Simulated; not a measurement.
# Ga8Cu4, a composed functional: a self-consistent calculation at fixed positions

Program: an electronic-structure code (development build), plane waves with its own PAW datasets. The cell is strained, with displaced atoms. It was generated, and needn't be a real material.

## Input

Lengths are in Å, energies in eV and positions fractional. Keys for the starting density, mixing and convergence are left out.

```yaml
crystal:
  lattice:
    - [5.926663, 2.884005, 0.09485]
    - [0.080625, 5.606759, 0.028625]
    - [0.083085, 0.02953, 5.699336]
  atoms:
    - { symbol: Ga, position: [0.256689, 0.144227, 0.293715] }
    - { symbol: Ga, position: [0.255204, 0.640852, 0.274146] }
    - { symbol: Ga, position: [0.761976, 0.359137, 0.298166] }
    - { symbol: Ga, position: [0.751416, 0.871892, 0.297662] }
    - { symbol: Ga, position: [0.248473, 0.128823, 0.717776] }
    - { symbol: Ga, position: [0.256355, 0.601519, 0.709488] }
    - { symbol: Ga, position: [0.749534, 0.382005, 0.686436] }
    - { symbol: Ga, position: [0.762872, 0.8653, 0.689991] }
    - { symbol: Cu, position: [0.985682, 0.014877, 0.017849] }
    - { symbol: Cu, position: [0.004975, 0.498935, 0.0198] }
    - { symbol: Cu, position: [0.497533, 0.257184, 0.977587] }
    - { symbol: Cu, position: [0.498908, 0.749018, 0.971752] }
kpoints:
  mp_grid: { grid: [3, 4, 3], shift: [0.5, 0.5, 0.5] }
magnetization:
  spin_polarized: false
scf:
  occupations: { method: fermi_dirac }
  lower_state_search: "off"
hamiltonian:
  pseudopotentials: { kind: paw }
  xc:
    exchange: { pbe: { weight: 1.0, kappa: 0.569, mu: 0.2492 } }
    correlation: { pbe: { weight: 1.0, beta: 0.0886 } }
basis:
  ecutwfc: 420
```

## Result

- Free energy: -56804.7669 eV per cell, -4733.7306 eV per atom (its zero depends on the PAW datasets)
- Energy extrapolated to zero smearing: -56804.7023 eV per cell
- Valence electrons: 180
- k-points at the start of the run: 18
- Spin: not polarised

Electrons near each atom are the smooth valence density's integral over a sphere (radii in Å: Ga 1.40, Cu 1.40). The spheres may overlap, only waves up to 11 Å⁻¹ are summed, and the values aren't ionic charges.

| Atom | Electrons |
|---|---|
| Ga 1 | 12.07 |
| Ga 2 | 12.15 |
| Ga 3 | 12.20 |
| Ga 4 | 12.15 |
| Ga 5 | 12.18 |
| Ga 6 | 12.12 |
| Ga 7 | 12.17 |
| Ga 8 | 12.14 |
| Cu 9 | 18.63 |
| Cu 10 | 18.69 |
| Cu 11 | 18.68 |
| Cu 12 | 18.65 |

Long-wave Fourier components of the smooth valence density, as its integral over the cell times exp(-iG·r), in electrons:

| h k l | d, Å | Re | Im |
|---|---|---|---|
| 1 0 0 | 5.883 | 0.58 | 0.60 |
| 0 0 1 | 5.697 | 43.5 | 0.69 |
| 1 1 0 | 5.116 | -0.54 | 1.50 |
| 0 1 0 | 5.006 | -2.57 | -3.05 |
| 1 0 1 | 4.151 | 0.57 | -13.1 |
| 1 0 -1 | 4.037 | -0.94 | 4.29 |
| 1 1 1 | 3.847 | 1.93 | -0.28 |
| 1 1 -1 | 3.767 | 0.96 | 1.73 |
| 0 1 -1 | 3.767 | -0.07 | 1.16 |
| 0 1 1 | 3.755 | -1.26 | -2.52 |
| 2 1 0 | 3.256 | 0.19 | 2.96 |
| 1 -1 0 | 3.172 | 2.63 | 4.52 |
| 2 0 0 | 2.941 | -14.1 | 7.14 |
| 2 1 1 | 2.863 | -1.96 | 0.35 |

This state isn't known to be the ground state.
